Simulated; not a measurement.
# Sr2Se2O6, a composed functional: a self-consistent calculation at fixed positions

Program: an electronic-structure code (development build), plane waves with its own PAW datasets. The cell is strained, with displaced atoms. It was generated, and needn't be a real material. It carries a charge of -1 e.

## Input

Lengths are in Å, energies in eV and positions fractional. Keys for the starting density, mixing and convergence are left out.

```yaml
crystal:
  lattice:
    - [6.706935, 0.015415, -0.142663]
    - [0.012845, 5.541994, 0.004223]
    - [-1.453693, 0.000149, 4.197943]
  atoms:
    - { symbol: Sr, position: [0.697157, 0.24751, 0.351261] }
    - { symbol: Sr, position: [0.29798, 0.746882, 0.658559] }
    - { symbol: Se, position: [0.155438, 0.250116, 0.066313] }
    - { symbol: Se, position: [0.842009, 0.750722, 0.935619] }
    - { symbol: O, position: [0.099501, 0.250233, 0.667748] }
    - { symbol: O, position: [0.889477, 0.743143, 0.330562] }
    - { symbol: O, position: [0.325551, 0.48605, 0.171895] }
    - { symbol: O, position: [0.673091, 0.988899, 0.821339] }
    - { symbol: O, position: [0.671738, 0.518534, 0.82226] }
    - { symbol: O, position: [0.33274, 0.020568, 0.170876] }
kpoints:
  mp_grid: { grid: [3, 3, 4], shift: [0.5, 0.5, 0.5] }
magnetization:
  spin_polarized: false
scf:
  occupations: { method: fermi_dirac }
  lower_state_search: "off"
hamiltonian:
  pseudopotentials: { kind: paw }
  xc: { exchange: b88, correlation: lyp }
total_charge: -1
basis:
  ecutwfc: 420
```

## Result

- Free energy: -21482.4171 eV per cell, -2148.2417 eV per atom (its zero depends on the PAW datasets)
- Energy extrapolated to zero smearing: -21482.3721 eV per cell
- Valence electrons: 89
- k-points at the start of the run: 18
- Spin: not polarised

Electrons near each atom are the smooth valence density's integral over a sphere (radii in Å: Sr 1.40, Se 1.40, O 0.95). The spheres may overlap, only waves up to 11 Å⁻¹ are summed, and the values aren't ionic charges.

| Atom | Electrons |
|---|---|
| Sr 1 | 8.06 |
| Sr 2 | 8.04 |
| Se 3 | 17.13 |
| Se 4 | 17.18 |
| O 5 | 5.82 |
| O 6 | 5.82 |
| O 7 | 5.83 |
| O 8 | 5.83 |
| O 9 | 5.84 |
| O 10 | 5.83 |

Long-wave Fourier components of the smooth valence density, as the integral over the cell of the density times exp(-iG·r), in electrons:

| h k l | d, Å | Re | Im |
|---|---|---|---|
| 1 0 0 | 6.291 | 9.12 | 0.42 |
| 0 1 0 | 5.542 | -0.23 | -0.19 |
| 1 0 -1 | 4.211 | 16.0 | -0.67 |
| 1 1 0 | 4.169 | -17.4 | 0.17 |
| 0 0 1 | 4.166 | 20.3 | 0.24 |
| 1 -1 0 | 4.148 | 16.8 | 0.42 |
| 1 1 -1 | 3.356 | -25.7 | -1.01 |
| 1 -1 -1 | 3.350 | 25.9 | 0.37 |
| 0 1 1 | 3.333 | -10.9 | 0.38 |
| 0 1 -1 | 3.327 | 11.2 | 0.15 |
| 2 0 0 | 3.146 | -23.9 | -0.13 |
| 2 0 -1 | 3.076 | -17.4 | 0.57 |
| 1 0 1 | 3.024 | -4.06 | -0.40 |
| 0 2 0 | 2.771 | -20.2 | -1.30 |

This state isn't known to be the ground state.
